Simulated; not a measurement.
# Ce4Sn4Au4, PBE: a self-consistent calculation at fixed positions

Program: an electronic-structure code (development build), plane waves with its own PAW datasets. The cell matches entry 7209380 of the Crystallography Open Database, at 0.967 times its volume per atom.

## Input

Lengths are in Å, energies in eV and positions fractional. Keys for the starting density, mixing and convergence are left out.

```yaml
crystal:
  lattice:
    - [2.3369011, 4.04762937, 0.0]
    - [-2.3369011, 4.04762937, 7.62916389]
    - [4.67380219, 0.0, 7.62916389]
  atoms:
    - { symbol: Ce, position: [0.48837, 0.51163, 0.51163], spin: 1.0 }
    - { symbol: Ce, position: [0.98837, 0.01163, 0.01163], spin: 1.0 }
    - { symbol: Ce, position: [0.23837, 0.76163, 0.76163], spin: 1.0 }
    - { symbol: Ce, position: [0.73837, 0.26163, 0.26163], spin: 1.0 }
    - { symbol: Sn, position: [0.0993, 0.234, 0.5674] }
    - { symbol: Sn, position: [0.5993, 0.734, 0.0674] }
    - { symbol: Sn, position: [0.34935, 0.31735, 0.98405] }
    - { symbol: Sn, position: [0.84935, 0.81735, 0.48405] }
    - { symbol: Au, position: [0.39, 0.9433, 0.2767] }
    - { symbol: Au, position: [0.89, 0.4433, 0.7767] }
    - { symbol: Au, position: [0.14005, 0.52665, 0.19335] }
    - { symbol: Au, position: [0.64005, 0.02665, 0.69335] }
kpoints:
  mp_grid: { grid: [4, 3, 3], shift: [0.5, 0.0, 0.0] }
magnetization:
  spin_polarized: true
scf:
  occupations: { method: fermi_dirac }
hamiltonian:
  pseudopotentials: { kind: paw }
  xc: pbe
basis:
  ecutwfc: 420
```

## Result

- Free energy: -103005.4302 eV per cell, -8583.7858 eV per atom (its zero depends on the PAW datasets)
- Energy extrapolated to zero smearing: -103005.0486 eV per cell
- Valence electrons: 180
- k-points at the start of the run: 18
- Spin: collinear
- Total spin moment of the cell: about 3.9 μB

Electrons near each atom are the smooth valence density's integral over a sphere (radii in Å: Ce 1.40, Sn 1.40, Au 1.40). The spheres may overlap, only waves up to 11 Å⁻¹ are summed, and the values aren't ionic charges. The spin moments are the program's own, from other spheres that don't overlap.

| Atom | Electrons | Spin moment, μB |
|---|---|---|
| Ce 1 | 9.36 | 0.88 |
| Ce 2 | 9.36 | 0.88 |
| Ce 3 | 9.36 | 0.88 |
| Ce 4 | 9.36 | 0.88 |
| Sn 5 | 12.43 | -0.01 |
| Sn 6 | 12.43 | -0.01 |
| Sn 7 | 12.43 | -0.01 |
| Sn 8 | 12.43 | -0.01 |
| Au 9 | 17.96 | 0.00 |
| Au 10 | 17.96 | 0.00 |
| Au 11 | 17.96 | 0.00 |
| Au 12 | 17.96 | 0.00 |

Long-wave Fourier components of the smooth valence density, as its integral over the cell times exp(-iG·r), in electrons:

| h k l | d, Å | Re | Im |
|---|---|---|---|
| 1 0 1 | 4.048 | -21.9 | 0.02 |
| 0 1 -1 | 4.048 | -21.9 | -0.02 |
| 1 1 0 | 4.048 | -21.8 | 0.00 |
| 0 2 2 | 3.815 | -58.6 | -4.40 |
| 1 -1 0 | 3.576 | -14.9 | 19.1 |
| 0 2 0 | 3.576 | 14.9 | 19.1 |
| 1 1 2 | 3.576 | 14.9 | 19.1 |
| 0 0 2 | 3.576 | -14.9 | -19.1 |
| 1 0 -1 | 3.576 | 14.9 | -19.1 |
| 1 2 1 | 3.576 | -14.9 | -19.1 |
| 1 -2 -1 | 2.776 | 47.4 | 5.77 |
| 0 3 1 | 2.776 | 47.4 | -5.77 |
| 1 2 3 | 2.776 | 47.4 | -5.79 |
| 0 1 3 | 2.776 | 47.4 | -5.79 |

This state isn't known to be the ground state. An open f shell has many self-consistent states, and a run often ends in a higher one.
